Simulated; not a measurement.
# YSi2, a composed functional: a self-consistent calculation at fixed positions

Program: an electronic-structure code (development build), plane waves with its own PAW datasets. The cell matches entry 4344493 of the Crystallography Open Database, at 1.032 times its volume per atom.

## Input

Lengths are in Å, energies in eV and positions fractional. Keys for the starting density, mixing and convergence are left out.

```yaml
crystal:
  lattice:
    - [3.870825, 0.0, 0.0]
    - [-1.935412, 3.352235, 0.0]
    - [0.0, 0.0, 4.184129]
  atoms:
    - { symbol: "Y", position: [0.0, 0.0, 0.0] }
    - { symbol: Si, position: [0.3333, 0.6667, 0.5] }
    - { symbol: Si, position: [0.6666, 0.3333, 0.5] }
kpoints:
  mp_grid: { grid: [5, 5, 4], shift: [0.0, 0.0, 0.5] }
magnetization:
  spin_polarized: false
scf:
  occupations: { method: fermi_dirac, width: 0.1139 }
  lower_state_search: "off"
hamiltonian:
  pseudopotentials: { kind: paw }
  xc: { exchange: { rpbe: 0.2, b88: 0.8 }, correlation: lda }
basis:
  ecutwfc: 420
```

## Result

- Free energy: -5211.3103 eV per cell, -1737.1034 eV per atom (its zero depends on the PAW datasets)
- Energy extrapolated to zero smearing: -5211.2836 eV per cell
- Valence electrons: 19
- k-points at the start of the run: 18
- Spin: not polarised

Electrons near each atom are the smooth valence density's integral over a sphere (radii in Å: Y 1.40, Si 1.40). The spheres may overlap, only waves up to 11 Å⁻¹ are summed, and the values aren't ionic charges.

| Atom | Electrons |
|---|---|
| Y 1 | 8.99 |
| Si 2 | 3.93 |
| Si 3 | 3.93 |

Long-wave Fourier components of the smooth valence density, as its integral over the cell times exp(-iG·r), in electrons:

| h k l | d, Å | Re | Im |
|---|---|---|---|
| 0 0 1 | 4.184 | 2.92 | 0.00 |
| 0 1 0 | 3.352 | 4.42 | 0.00 |
| 1 0 0 | 3.352 | 4.42 | 0.00 |
| 1 -1 0 | 3.352 | 4.42 | 0.00 |
| 0 1 1 | 2.616 | 5.13 | 0.00 |
| 0 1 -1 | 2.616 | 5.13 | 0.00 |
| 1 0 1 | 2.616 | 5.13 | 0.00 |
| 1 0 -1 | 2.616 | 5.13 | 0.00 |
| 1 -1 1 | 2.616 | 5.13 | 0.00 |
| 1 -1 -1 | 2.616 | 5.13 | 0.00 |
| 0 0 2 | 2.092 | 3.29 | 0.00 |
| 1 1 0 | 1.935 | 2.63 | 0.00 |
| 1 -2 0 | 1.935 | 2.63 | 0.00 |
| 2 -1 0 | 1.935 | 2.63 | 0.00 |

This state isn't known to be the ground state.
